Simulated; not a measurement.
# CoCa2N2, r2SCAN with spin-orbit coupling: a self-consistent calculation at fixed positions

Program: an electronic-structure code (development build), plane waves with its own PAW datasets. The cell is a known structure type with other elements put in, at an estimated volume. It was generated, and needn't be a real material.

## Input

Lengths are in Å, energies in eV and positions fractional. Keys for the starting density, mixing and convergence are left out.

```yaml
crystal:
  lattice:
    - [0.0, 3.492132, 0.0]
    - [3.492132, 0.0, 0.0]
    - [1.746066, 1.746066, -6.167776]
  atoms:
    - { symbol: Co, position: [0.0, 0.0, 0.0], spin: 3, spin_axis: [0.26281, 0.26281, -0.92836] }
    - { symbol: Ca, position: [0.336, 0.336, 0.328] }
    - { symbol: Ca, position: [0.664, 0.664, 0.672] }
    - { symbol: "N", position: [0.1455, 0.1455, 0.709] }
    - { symbol: "N", position: [0.8545, 0.8545, 0.291] }
kpoints:
  mp_grid: { grid: [5, 5, 3], shift: [0.5, 0.5, 0.0] }
magnetization:
  noncollinear: true
  spin_orbit: true
scf:
  occupations: { method: gaussian, width: 0.0245 }
hamiltonian:
  pseudopotentials: { kind: paw_fr }
  xc: r2scan
basis:
  ecutwfc: 500
```

## Result

- Free energy: -9545.9125 eV per cell, -1909.1825 eV per atom (its zero depends on the PAW datasets)
- Energy extrapolated to zero smearing: -9545.9121 eV per cell
- Valence electrons: 47
- k-points at the start of the run: 24
- Spin: spinor wavefunctions
- Total spin moment of the cell: about (0.8, 0.8, -2.8) μB

Electrons near each atom are the smooth valence density's integral over a sphere (radii in Å: Co 1.39, Ca 1.40, N 1.02). The spheres may overlap, only waves up to 11 Å⁻¹ are summed, and the values aren't ionic charges. The spin moments are the program's own, under a smooth weight round each atom that overlaps its neighbours', so an atom can show some of a neighbour's spin and they needn't add up to the total.

| Atom | Electrons | Spin moment (x, y, z), μB |
|---|---|---|
| Co 1 | 17.12 | 0.59, 0.59, -2.08 |
| Ca 2 | 8.68 | 0.01, 0.01, -0.04 |
| Ca 3 | 8.68 | 0.01, 0.01, -0.04 |
| N 4 | 4.92 | 0.12, 0.12, -0.41 |
| N 5 | 4.92 | 0.12, 0.12, -0.41 |

Long-wave Fourier components of the smooth valence density, as its integral over the cell times exp(-iG·r), in electrons:

| h k l | d, Å | Re | Im |
|---|---|---|---|
| 0 0 1 | 6.168 | 5.27 | 0.00 |
| 0 1 0 | 3.360 | 11.5 | 0.00 |
| 0 1 1 | 3.360 | 11.5 | 0.00 |
| 1 0 0 | 3.360 | 11.5 | 0.00 |
| 1 0 1 | 3.360 | 11.5 | 0.00 |
| 0 0 2 | 3.084 | -0.22 | 0.00 |
| 0 1 2 | 2.662 | 16.0 | 0.00 |
| 0 1 -1 | 2.662 | 16.0 | 0.00 |
| 1 0 2 | 2.662 | 16.0 | 0.00 |
| 1 0 -1 | 2.662 | 16.0 | 0.00 |
| 1 1 1 | 2.469 | 26.3 | 0.00 |
| 1 -1 0 | 2.469 | 26.3 | 0.00 |
| 1 1 0 | 2.292 | 5.08 | 0.00 |
| 1 1 2 | 2.292 | 5.08 | 0.00 |

This state isn't known to be the ground state.
